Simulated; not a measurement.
# Sc6Si6Ir4, PBE: a self-consistent calculation at fixed positions

Program: an electronic-structure code (development build), plane waves with its own PAW datasets. The cell is a known structure type with other elements put in, then strained and with its atoms displaced. It was generated, and needn't be a real material.

## Input

Lengths are in Å, energies in eV and positions fractional. Keys for the starting density, mixing and convergence are left out.

```yaml
crystal:
  lattice:
    - [3.875557, 0.055659, 0.048062]
    - [1.866138, -5.036274, 0.044534]
    - [-0.16313, 0.054067, -13.061332]
  atoms:
    - { symbol: Sc, position: [0.132312, 0.72136, 0.752398] }
    - { symbol: Sc, position: [0.877252, 0.289172, 0.24788] }
    - { symbol: Si, position: [0.806988, 0.350684, 0.745661] }
    - { symbol: Si, position: [0.160867, 0.656254, 0.24804] }
    - { symbol: Si, position: [0.098027, 0.764829, 0.96274] }
    - { symbol: Si, position: [0.870356, 0.236221, 0.466144] }
    - { symbol: Si, position: [0.879215, 0.241358, 0.036723] }
    - { symbol: Si, position: [0.112652, 0.799075, 0.541349] }
    - { symbol: Ir, position: [0.722108, 0.577803, 0.915] }
    - { symbol: Ir, position: [0.302409, 0.441559, 0.418817] }
    - { symbol: Ir, position: [0.285811, 0.422756, 0.087605] }
    - { symbol: Ir, position: [0.70437, 0.583701, 0.586656] }
    - { symbol: Sc, position: [0.442744, 0.116308, 0.880067] }
    - { symbol: Sc, position: [0.568154, 0.829118, 0.378015] }
    - { symbol: Sc, position: [0.597965, 0.870814, 0.118857] }
    - { symbol: Sc, position: [0.430918, 0.157159, 0.616934] }
kpoints:
  mp_grid: { grid: [5, 4, 2], shift: [0.5, 0.5, 0.0] }
magnetization:
  spin_polarized: false
scf:
  occupations: { method: fermi_dirac }
  lower_state_search: "off"
hamiltonian:
  pseudopotentials: { kind: paw }
  xc: pbe
basis:
  ecutwfc: 420
```

## Result

- Free energy: -64385.1936 eV per cell, -4024.0746 eV per atom (its zero depends on the PAW datasets)
- Energy extrapolated to zero smearing: -64385.0307 eV per cell
- Valence electrons: 158
- k-points at the start of the run: 20
- Spin: not polarised

Electrons near each atom are the smooth valence density's integral over a sphere (radii in Å: Sc 1.40, Si 1.40, Ir 1.40). The spheres may overlap, only waves up to 11 Å⁻¹ are summed, and the values aren't ionic charges.

| Atom | Electrons |
|---|---|
| Sc 1 | 9.68 |
| Sc 2 | 9.67 |
| Si 3 | 3.73 |
| Si 4 | 3.78 |
| Si 5 | 4.42 |
| Si 6 | 4.29 |
| Si 7 | 4.35 |
| Si 8 | 4.19 |
| Ir 9 | 16.52 |
| Ir 10 | 16.43 |
| Ir 11 | 16.51 |
| Ir 12 | 16.46 |
| Sc 13 | 9.65 |
| Sc 14 | 9.71 |
| Sc 15 | 9.69 |
| Sc 16 | 9.75 |

Long-wave Fourier components of the smooth valence density, as its integral over the cell times exp(-iG·r), in electrons:

| h k l | d, Å | Re | Im |
|---|---|---|---|
| 0 0 1 | 13.058 | 0.01 | 0.25 |
| 0 0 2 | 6.529 | 17.3 | -1.17 |
| 0 1 0 | 5.062 | -33.6 | 3.02 |
| 0 1 -1 | 4.734 | 11.7 | -2.61 |
| 0 1 1 | 4.706 | -6.73 | 0.63 |
| 0 0 3 | 4.353 | -1.71 | 0.70 |
| 0 1 -2 | 4.018 | -9.33 | 0.52 |
| 0 1 2 | 3.984 | -17.3 | -0.31 |
| 1 0 0 | 3.653 | -21.2 | 2.10 |
| 1 1 0 | 3.584 | -21.0 | 0.79 |
| 1 0 -1 | 3.537 | 8.37 | 2.05 |
| 1 0 1 | 3.499 | -2.67 | 1.07 |
| 1 1 -1 | 3.479 | -8.82 | 1.42 |
| 1 1 1 | 3.433 | -0.35 | 0.77 |

This state isn't known to be the ground state.
